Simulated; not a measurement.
# Ti2F6, PBE: a self-consistent calculation at fixed positions

Program: an electronic-structure code (development build), plane waves with its own PAW datasets. The cell is a known structure type with other elements put in, at an estimated volume. It was generated, and needn't be a real material.

## Input

Lengths are in Å, energies in eV and positions fractional. Keys for the starting density, mixing and convergence are left out.

```yaml
crystal:
  lattice:
    - [0.0, 3.96761961, 3.96761961]
    - [3.96761961, 0.0, 3.96761961]
    - [3.96761961, 3.96761961, 0.0]
  atoms:
    - { symbol: Ti, position: [0.0, 0.0, 0.0], spin: 1.0 }
    - { symbol: Ti, position: [0.5, 0.5, 0.5], spin: 1.0 }
    - { symbol: F, position: [0.75, 0.25, 0.25] }
    - { symbol: F, position: [0.25, 0.75, 0.75] }
    - { symbol: F, position: [0.25, 0.75, 0.25] }
    - { symbol: F, position: [0.75, 0.25, 0.75] }
    - { symbol: F, position: [0.25, 0.25, 0.75] }
    - { symbol: F, position: [0.75, 0.75, 0.25] }
kpoints:
  mp_grid: { grid: [4, 4, 4], shift: [0.0, 0.0, 0.0] }
magnetization:
  spin_polarized: true
scf:
  occupations: { method: fermi_dirac, width: 0.0236 }
hamiltonian:
  pseudopotentials: { kind: paw }
  xc: pbe
basis:
  ecutwfc: 420
```

## Result

- Free energy: -9859.6454 eV per cell, -1232.4557 eV per atom (its zero depends on the PAW datasets)
- Energy extrapolated to zero smearing: -9859.6361 eV per cell
- Valence electrons: 66
- k-points at the start of the run: 8
- Spin: collinear
- Total spin moment of the cell: about 2.0 μB

Electrons near each atom are the smooth valence density's integral over a sphere (radii in Å: Ti 1.40, F 0.96). The spheres may overlap, only waves up to 11 Å⁻¹ are summed, and the values aren't ionic charges. The spin moments are the program's own, from other spheres that don't overlap.

| Atom | Electrons | Spin moment, μB |
|---|---|---|
| Ti 1 | 11.44 | 0.73 |
| Ti 2 | 11.44 | 0.73 |
| F 3 | 6.74 | -0.01 |
| F 4 | 6.74 | -0.01 |
| F 5 | 6.74 | -0.01 |
| F 6 | 6.74 | -0.01 |
| F 7 | 6.74 | -0.01 |
| F 8 | 6.74 | -0.01 |

Long-wave Fourier components of the smooth valence density, as its integral over the cell times exp(-iG·r), in electrons:

| h k l | d, Å | Re | Im |
|---|---|---|---|
| 0 1 1 | 3.968 | 29.2 | 0.00 |
| 1 0 1 | 3.968 | 29.2 | 0.00 |
| 1 1 0 | 3.968 | 29.2 | 0.00 |
| 0 1 -1 | 2.805 | 3.06 | 0.00 |
| 1 0 -1 | 2.805 | 3.06 | 0.00 |
| 1 1 2 | 2.805 | 3.06 | 0.00 |
| 1 2 1 | 2.805 | 3.06 | 0.00 |
| 1 -1 0 | 2.805 | 3.06 | 0.00 |
| 2 1 1 | 2.805 | 3.06 | 0.00 |
| 0 0 2 | 2.291 | -15.9 | 0.00 |
| 0 2 0 | 2.291 | -15.9 | 0.00 |
| 2 0 0 | 2.291 | -15.9 | 0.00 |
| 2 2 2 | 2.291 | -15.9 | 0.00 |
| 0 2 2 | 1.984 | 33.4 | 0.00 |

This state isn't known to be the ground state.
